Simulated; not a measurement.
# SrP2O8Tb, a composed functional: a self-consistent calculation at fixed positions

Program: an electronic-structure code (development build), plane waves with its own PAW datasets. The cell is a known structure type with other elements put in, then strained and with its atoms displaced. It was generated, and needn't be a real material.

## Input

Lengths are in Å, energies in eV and positions fractional. Keys for the starting density, mixing and convergence are left out.

```yaml
crystal:
  lattice:
    - [5.407214, -0.004527, -0.004532]
    - [-2.707527, 4.691417, 3.6e-05]
    - [-0.006794, -0.00386, 8.114699]
  atoms:
    - { symbol: Sr, position: [0.004665, 0.003962, 0.002418] }
    - { symbol: P, position: [0.330878, 0.668851, 0.731195] }
    - { symbol: P, position: [0.66685, 0.324203, 0.262987] }
    - { symbol: O, position: [0.327209, 0.661969, 0.926689] }
    - { symbol: O, position: [0.666494, 0.332502, 0.068049] }
    - { symbol: Tb, position: [0.997129, 0.99124, 0.50195] }
    - { symbol: O, position: [0.176629, 0.34916, 0.66682] }
    - { symbol: O, position: [0.646837, 0.834324, 0.662584] }
    - { symbol: O, position: [0.170784, 0.824198, 0.666413] }
    - { symbol: O, position: [0.357621, 0.176002, 0.332596] }
    - { symbol: O, position: [0.819824, 0.650464, 0.336236] }
    - { symbol: O, position: [0.827363, 0.181778, 0.329403] }
kpoints:
  mp_grid: { grid: [4, 4, 3], shift: [0.0, 0.0, 0.5] }
magnetization:
  spin_polarized: false
scf:
  occupations: { method: gaussian, width: 0.012 }
  lower_state_search: "off"
hamiltonian:
  pseudopotentials: { kind: paw }
  xc:
    exchange: { pbe: { weight: 1.0, kappa: 1.063, mu: 0.2775 } }
    correlation: pbe
basis:
  ecutwfc: 420
```

## Result

- Free energy: -19727.4084 eV per cell, -1643.9507 eV per atom (its zero depends on the PAW datasets)
- Energy extrapolated to zero smearing: -19727.4076 eV per cell
- Valence electrons: 87
- k-points at the start of the run: 26
- Spin: not polarised

Electrons near each atom are the smooth valence density's integral over a sphere (radii in Å: Sr 1.40, P 1.39, O 0.95, Tb 1.40). The spheres may overlap, only waves up to 11 Å⁻¹ are summed, and the values aren't ionic charges.

| Atom | Electrons |
|---|---|
| Sr 1 | 7.80 |
| P 2 | 8.88 |
| P 3 | 9.06 |
| O 4 | 5.76 |
| O 5 | 5.77 |
| Tb 6 | 17.20 |
| O 7 | 5.86 |
| O 8 | 5.88 |
| O 9 | 5.90 |
| O 10 | 5.89 |
| O 11 | 5.82 |
| O 12 | 5.93 |

Long-wave Fourier components of the smooth valence density, as its integral over the cell times exp(-iG·r), in electrons:

| h k l | d, Å | Re | Im |
|---|---|---|---|
| 0 0 1 | 8.115 | -16.6 | 0.12 |
| 0 1 0 | 4.689 | 16.7 | 0.19 |
| 1 -1 0 | 4.688 | 15.9 | -0.57 |
| 1 0 0 | 4.681 | 16.5 | 0.12 |
| 0 1 -1 | 4.062 | 2.90 | -1.45 |
| 1 -1 -1 | 4.061 | 2.78 | 0.35 |
| 0 1 1 | 4.058 | -31.1 | -1.16 |
| 1 0 -1 | 4.058 | -30.9 | -0.94 |
| 1 -1 1 | 4.057 | -30.8 | 0.43 |
| 0 0 2 | 4.057 | 6.15 | -0.66 |
| 1 0 1 | 4.051 | 3.56 | -0.15 |
| 0 1 -2 | 3.070 | 11.3 | 2.09 |
| 1 -1 -2 | 3.069 | 11.6 | -0.36 |
| 1 0 -2 | 3.069 | 15.6 | 0.80 |

This state isn't known to be the ground state.
